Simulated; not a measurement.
# B2Cl6, a composed functional: a self-consistent calculation at fixed positions

Program: an electronic-structure code (development build), plane waves with its own PAW datasets. The cell is a known structure type with other elements put in, then strained and with its atoms displaced. It was generated, and needn't be a real material.

## Input

Lengths are in Å, energies in eV and positions fractional. Keys for the starting density, mixing and convergence are left out.

```yaml
crystal:
  lattice:
    - [3.099505, 5.249877, 0.000269]
    - [3.109059, -5.255403, -0.089716]
    - [2.116457, -0.049932, -5.475317]
  atoms:
    - { symbol: B, position: [0.166286, 0.819253, 0.450718] }
    - { symbol: B, position: [0.822177, 0.119775, 0.504973] }
    - { symbol: Cl, position: [0.572515, 0.97374, 0.186808] }
    - { symbol: Cl, position: [0.017562, 0.379403, 0.730652] }
    - { symbol: Cl, position: [0.386386, 0.059441, 0.721259] }
    - { symbol: Cl, position: [0.946074, 0.608289, 0.299202] }
    - { symbol: Cl, position: [0.783997, 0.777425, 0.717834] }
    - { symbol: Cl, position: [0.19973, 0.23067, 0.268446] }
kpoints:
  mp_grid: { grid: [4, 4, 4], shift: [0.0, 0.0, 0.5] }
magnetization:
  spin_polarized: false
scf:
  occupations: { method: cold, width: 0.2826 }
  lower_state_search: "off"
hamiltonian:
  pseudopotentials: { kind: paw }
  xc:
    exchange: { pbe: { weight: 1.0, kappa: 1.055, mu: 0.2616 } }
    correlation: lyp
basis:
  ecutwfc: 420
```

## Result

- Free energy: -6866.2762 eV per cell, -858.2845 eV per atom (its zero depends on the PAW datasets)
- Energy extrapolated to zero smearing: -6866.2762 eV per cell
- Valence electrons: 48
- k-points at the start of the run: 32
- Spin: not polarised

Electrons near each atom are the smooth valence density's integral over a sphere (radii in Å: B 1.15, Cl 1.28). The spheres may overlap, only waves up to 11 Å⁻¹ are summed, and the values aren't ionic charges.

| Atom | Electrons |
|---|---|
| B 1 | 2.29 |
| B 2 | 2.11 |
| Cl 3 | 6.07 |
| Cl 4 | 6.12 |
| Cl 5 | 6.04 |
| Cl 6 | 6.29 |
| Cl 7 | 6.15 |
| Cl 8 | 6.12 |

Long-wave Fourier components of the smooth valence density, as its integral over the cell times exp(-iG·r), in electrons:

| h k l | d, Å | Re | Im |
|---|---|---|---|
| 0 0 1 | 5.444 | -7.15 | -0.04 |
| 1 -1 0 | 5.252 | -4.35 | -1.02 |
| 1 0 0 | 5.060 | 6.21 | 0.16 |
| 0 1 0 | 5.040 | 6.12 | -0.98 |
| 0 1 1 | 4.534 | 0.32 | -0.48 |
| 1 0 1 | 4.492 | -7.84 | 0.55 |
| 1 -1 -1 | 3.813 | -0.03 | 1.24 |
| 1 -1 1 | 3.747 | -0.27 | 3.07 |
| 1 0 -1 | 3.227 | -1.76 | 0.24 |
| 0 1 -1 | 3.201 | 0.64 | -0.53 |
| 1 1 1 | 3.062 | 2.28 | -0.23 |
| 2 -1 0 | 2.998 | -1.35 | 0.41 |
| 1 -2 0 | 2.986 | -5.25 | -0.31 |
| 1 -2 -1 | 2.884 | -17.0 | -2.55 |

This state isn't known to be the ground state.
